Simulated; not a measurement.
# Cl8Ag2, BLYP: a self-consistent calculation at fixed positions

Program: an electronic-structure code (development build), plane waves with its own PAW datasets. The cell is a known structure type with other elements put in, then strained and with its atoms displaced. It was generated, and needn't be a real material.

## Input

Lengths are in Å, energies in eV and positions fractional. Keys for the starting density, mixing and convergence are left out.

```yaml
crystal:
  lattice:
    - [-4.24241, 4.203168, 3.688773]
    - [4.175927, -4.231422, 3.646378]
    - [4.188642, 4.177654, -3.720105]
  atoms:
    - { symbol: Cl, position: [0.3868, 0.828751, 0.571553] }
    - { symbol: Cl, position: [0.802542, 0.735581, 0.444024] }
    - { symbol: Cl, position: [0.749614, 0.810077, 0.947328] }
    - { symbol: Cl, position: [0.800246, 0.363739, 0.049861] }
    - { symbol: Cl, position: [0.646474, 0.224226, 0.441774] }
    - { symbol: Cl, position: [0.177559, 0.640515, 0.945687] }
    - { symbol: Cl, position: [0.24382, 0.172579, 0.047137] }
    - { symbol: Cl, position: [0.178437, 0.233988, 0.542054] }
    - { symbol: Ag, position: [0.1224, 0.884336, 0.239521] }
    - { symbol: Ag, position: [0.876784, 0.125748, 0.751455] }
kpoints:
  mp_grid: { grid: [4, 4, 3], shift: [0.0, 0.5, 0.0] }
magnetization:
  spin_polarized: false
scf:
  occupations: { method: fermi_dirac, width: 0.0758 }
  lower_state_search: "off"
hamiltonian:
  pseudopotentials: { kind: paw }
  xc: blyp
basis:
  ecutwfc: 420
```

## Result

- Free energy: -23886.3153 eV per cell, -2388.6315 eV per atom (its zero depends on the PAW datasets)
- Energy extrapolated to zero smearing: -23886.1333 eV per cell
- Valence electrons: 94
- k-points at the start of the run: 24
- Spin: not polarised

Electrons near each atom are the smooth valence density's integral over a sphere (radii in Å: Cl 1.28, Ag 1.40). The spheres may overlap, only waves up to 11 Å⁻¹ are summed, and the values aren't ionic charges.

| Atom | Electrons |
|---|---|
| Cl 1 | 5.99 |
| Cl 2 | 5.98 |
| Cl 3 | 6.01 |
| Cl 4 | 5.99 |
| Cl 5 | 5.97 |
| Cl 6 | 6.02 |
| Cl 7 | 6.01 |
| Cl 8 | 6.02 |
| Ag 9 | 17.83 |
| Ag 10 | 17.78 |

Long-wave Fourier components of the smooth valence density, as its integral over the cell times exp(-iG·r), in electrons:

| h k l | d, Å | Re | Im |
|---|---|---|---|
| 1 -1 0 | 5.958 | 1.19 | -2.27 |
| 0 0 1 | 5.882 | 1.57 | 0.35 |
| 1 0 -1 | 5.564 | 24.7 | -0.91 |
| 0 1 -1 | 5.540 | -20.7 | 1.40 |
| 1 0 0 | 5.498 | 24.5 | 1.44 |
| 0 1 0 | 5.466 | 24.9 | -1.00 |
| 1 -1 1 | 4.190 | -35.1 | -2.87 |
| 1 -1 -1 | 4.181 | 33.8 | 0.73 |
| 1 1 -1 | 3.667 | 1.45 | 2.09 |
| 2 -1 -1 | 3.364 | 8.25 | 0.63 |
| 2 -1 0 | 3.352 | -8.76 | -0.88 |
| 1 -2 1 | 3.349 | -11.9 | -2.67 |
| 1 0 -2 | 3.346 | -8.03 | 0.59 |
| 0 1 -2 | 3.343 | -13.4 | 2.35 |

This state isn't known to be the ground state.
